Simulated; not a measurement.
# NiBaTb2S5, PBE: a self-consistent calculation at fixed positions

Program: an electronic-structure code (development build), plane waves with its own PAW datasets. The cell is a known structure type with other elements put in, then strained and with its atoms displaced. It was generated, and needn't be a real material.

## Input

Lengths are in Å, energies in eV and positions fractional. Keys for the starting density, mixing and convergence are left out.

```yaml
crystal:
  lattice:
    - [-0.012753, 6.783511, 0.003694]
    - [4.401624, -0.008318, 0.009407]
    - [2.180253, 3.383964, -6.649469]
  atoms:
    - { symbol: Ni, position: [0.495389, 0.505507, 0.003045] }
    - { symbol: Ba, position: [0.999958, 0.006663, 0.998741] }
    - { symbol: Tb, position: [0.704855, 0.199981, 0.594279] }
    - { symbol: Tb, position: [0.302727, 0.803038, 0.404596] }
    - { symbol: S, position: [0.082348, 0.319212, 0.351288] }
    - { symbol: S, position: [0.570581, 0.327604, 0.352863] }
    - { symbol: S, position: [0.906672, 0.682134, 0.654069] }
    - { symbol: S, position: [0.445042, 0.665823, 0.650229] }
    - { symbol: S, position: [0.505825, 0.996049, 0.99136] }
kpoints:
  mp_grid: { grid: [3, 4, 3], shift: [0.0, 0.5, 0.0] }
magnetization:
  spin_polarized: false
scf:
  occupations: { method: fermi_dirac }
  lower_state_search: "off"
hamiltonian:
  pseudopotentials: { kind: paw }
  xc: pbe
basis:
  ecutwfc: 420
```

## Result

- Free energy: -36187.9838 eV per cell, -4020.8871 eV per atom (its zero depends on the PAW datasets)
- Energy extrapolated to zero smearing: -36187.2714 eV per cell
- Valence electrons: 96
- k-points at the start of the run: 18
- Spin: not polarised

Electrons near each atom are the smooth valence density's integral over a sphere (radii in Å: Ni 1.38, Ba 1.40, Tb 1.40, S 1.32). The spheres may overlap, only waves up to 11 Å⁻¹ are summed, and the values aren't ionic charges.

| Atom | Electrons |
|---|---|
| Ni 1 | 17.52 |
| Ba 2 | 7.27 |
| Tb 3 | 17.26 |
| Tb 4 | 17.10 |
| S 5 | 5.44 |
| S 6 | 5.46 |
| S 7 | 5.41 |
| S 8 | 5.44 |
| S 9 | 5.58 |

Long-wave Fourier components of the smooth valence density, as its integral over the cell times exp(-iG·r), in electrons:

| h k l | d, Å | Re | Im |
|---|---|---|---|
| 0 0 1 | 6.656 | -10.3 | 0.09 |
| 1 0 0 | 6.047 | -25.0 | 0.70 |
| 1 0 1 | 6.041 | -24.4 | -0.68 |
| 0 1 0 | 4.184 | -4.16 | 0.24 |
| 0 1 1 | 4.174 | -5.64 | 0.98 |
| 1 0 -1 | 3.715 | 8.59 | -1.11 |
| 1 0 2 | 3.712 | 7.86 | -0.33 |
| 1 -1 0 | 3.699 | -9.35 | 1.73 |
| 1 1 1 | 3.686 | -10.5 | 0.11 |
| 2 0 1 | 3.392 | 34.2 | -0.24 |
| 0 0 2 | 3.328 | 26.7 | 0.03 |
| 1 -1 1 | 3.237 | 34.3 | 1.13 |
| 1 1 0 | 3.230 | 34.5 | -1.14 |
| 1 -1 -1 | 3.229 | 34.6 | 0.74 |

This state isn't known to be the ground state.
